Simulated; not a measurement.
# Ge8O16, r2SCAN +U: a self-consistent calculation at fixed positions

Program: an electronic-structure code (development build), plane waves with its own PAW datasets. The cell is a crystal's, with a point defect. It was generated, and needn't be a real material.

## Input

Lengths are in Å, energies in eV and positions fractional. Keys for the starting density, mixing and convergence are left out.

```yaml
crystal:
  lattice:
    - [4.46074851, 4.46074851, 0.0]
    - [-4.46074851, 4.46074851, 0.0]
    - [0.0, 0.0, 5.88818803]
  atoms:
    - { symbol: Ge, position: [0.0, 0.009642505, 0.012299114] }
    - { symbol: Ge, position: [0.0, 0.009642505, 0.487700886] }
    - { symbol: Ge, position: [0.5, 0.5, 0.0] }
    - { symbol: Ge, position: [0.5, 0.5, 0.5] }
    - { symbol: Ge, position: [0.5, 0.0, 0.25] }
    - { symbol: Ge, position: [0.5, 0.0, 0.75] }
    - { symbol: Ge, position: [0.0, 0.5, 0.25] }
    - { symbol: Ge, position: [0.0, 0.48500791, 0.75] }
    - { symbol: O, position: [0.304, 0.0, 0.0] }
    - { symbol: O, position: [0.304, 0.0, 0.5] }
    - { symbol: O, position: [0.804, 0.5, 0.0] }
    - { symbol: O, position: [0.804, 0.5, 0.5] }
    - { symbol: O, position: [0.696, 0.0, 0.0] }
    - { symbol: O, position: [0.696, 0.0, 0.5] }
    - { symbol: O, position: [0.196, 0.5, 0.0] }
    - { symbol: O, position: [0.196, 0.5, 0.5] }
    - { symbol: O, position: [0.5, 0.696, 0.25] }
    - { symbol: O, position: [0.5, 0.696, 0.75] }
    - { symbol: O, position: [0.0, 0.196, 0.25] }
    - { symbol: O, position: [0.0, 0.196, 0.75] }
    - { symbol: O, position: [0.5, 0.304, 0.25] }
    - { symbol: O, position: [0.5, 0.304, 0.75] }
    - { symbol: O, position: [0.0, 0.804, 0.25] }
    - { symbol: O, position: [0.0, 0.804, 0.75], spin: 1.0 }
kpoints:
  mp_grid: { grid: [3, 3, 3], shift: [0.0, 0.0, 0.0] }
magnetization:
  spin_polarized: true
scf:
  occupations: { method: gaussian, width: 0.0169 }
hamiltonian:
  pseudopotentials: { kind: paw }
  xc: r2scan
  hubbard:
    projectors: all-electron-ortho-atomic
    sites: [{ species: O, l: p, u_eff: 5.17 }]
basis:
  ecutwfc: 500
total_charge: 1
```

## Result

- Free energy: -43499.3553 eV per cell, -1812.4731 eV per atom (its zero depends on the PAW datasets)
- Energy extrapolated to zero smearing: -43499.3553 eV per cell
- Valence electrons: 207
- k-points at the start of the run: 8
- Spin: collinear

Electrons near each atom are the smooth valence density's integral over a sphere (radii in Å: Ge 1.40, O 0.95). The spheres may overlap, only waves up to 11 Å⁻¹ are summed, and the values aren't ionic charges. The spin moments are the program's own, from other spheres that don't overlap.

| Atom | Electrons | Spin moment, μB |
|---|---|---|
| Ge 1 | 13.99 | 0.00 |
| Ge 2 | 13.99 | 0.00 |
| Ge 3 | 13.91 | 0.00 |
| Ge 4 | 13.91 | 0.00 |
| Ge 5 | 13.90 | 0.00 |
| Ge 6 | 13.92 | 0.00 |
| Ge 7 | 13.91 | 0.00 |
| Ge 8 | 13.99 | 0.00 |
| O 9 | 5.86 | 0.01 |
| O 10 | 5.86 | 0.01 |
| O 11 | 5.85 | 0.01 |
| O 12 | 5.85 | 0.01 |
| O 13 | 5.86 | 0.01 |
| O 14 | 5.86 | 0.01 |
| O 15 | 5.85 | 0.01 |
| O 16 | 5.85 | 0.01 |
| O 17 | 5.86 | 0.00 |
| O 18 | 5.86 | 0.00 |
| O 19 | 5.93 | 0.00 |
| O 20 | 5.88 | 0.00 |
| O 21 | 5.86 | 0.00 |
| O 22 | 5.86 | 0.00 |
| O 23 | 5.86 | -0.01 |
| O 24 | 5.53 | 0.84 |

Long-wave Fourier components of the smooth valence density, as its integral over the cell times exp(-iG·r), in electrons:

| h k l | d, Å | Re | Im |
|---|---|---|---|
| 0 1 0 | 6.309 | -0.12 | -2.82 |
| 1 0 0 | 6.309 | -0.29 | 0.00 |
| 0 0 1 | 5.888 | 0.00 | -2.11 |
| 1 1 0 | 4.461 | -0.08 | -2.61 |
| 1 -1 0 | 4.461 | -0.08 | 2.61 |
| 0 1 1 | 4.304 | 1.26 | -1.76 |
| 0 1 -1 | 4.304 | -1.26 | 1.76 |
| 1 0 1 | 4.304 | 0.00 | -1.96 |
| 1 0 -1 | 4.304 | 0.00 | 1.96 |
| 1 1 1 | 3.556 | 1.13 | -1.64 |
| 1 1 -1 | 3.556 | -1.13 | 1.64 |
| 1 -1 1 | 3.556 | -1.13 | -1.64 |
| 1 -1 -1 | 3.556 | 1.13 | 1.64 |
| 0 2 0 | 3.154 | 84.8 | -0.74 |

This state isn't known to be the ground state.
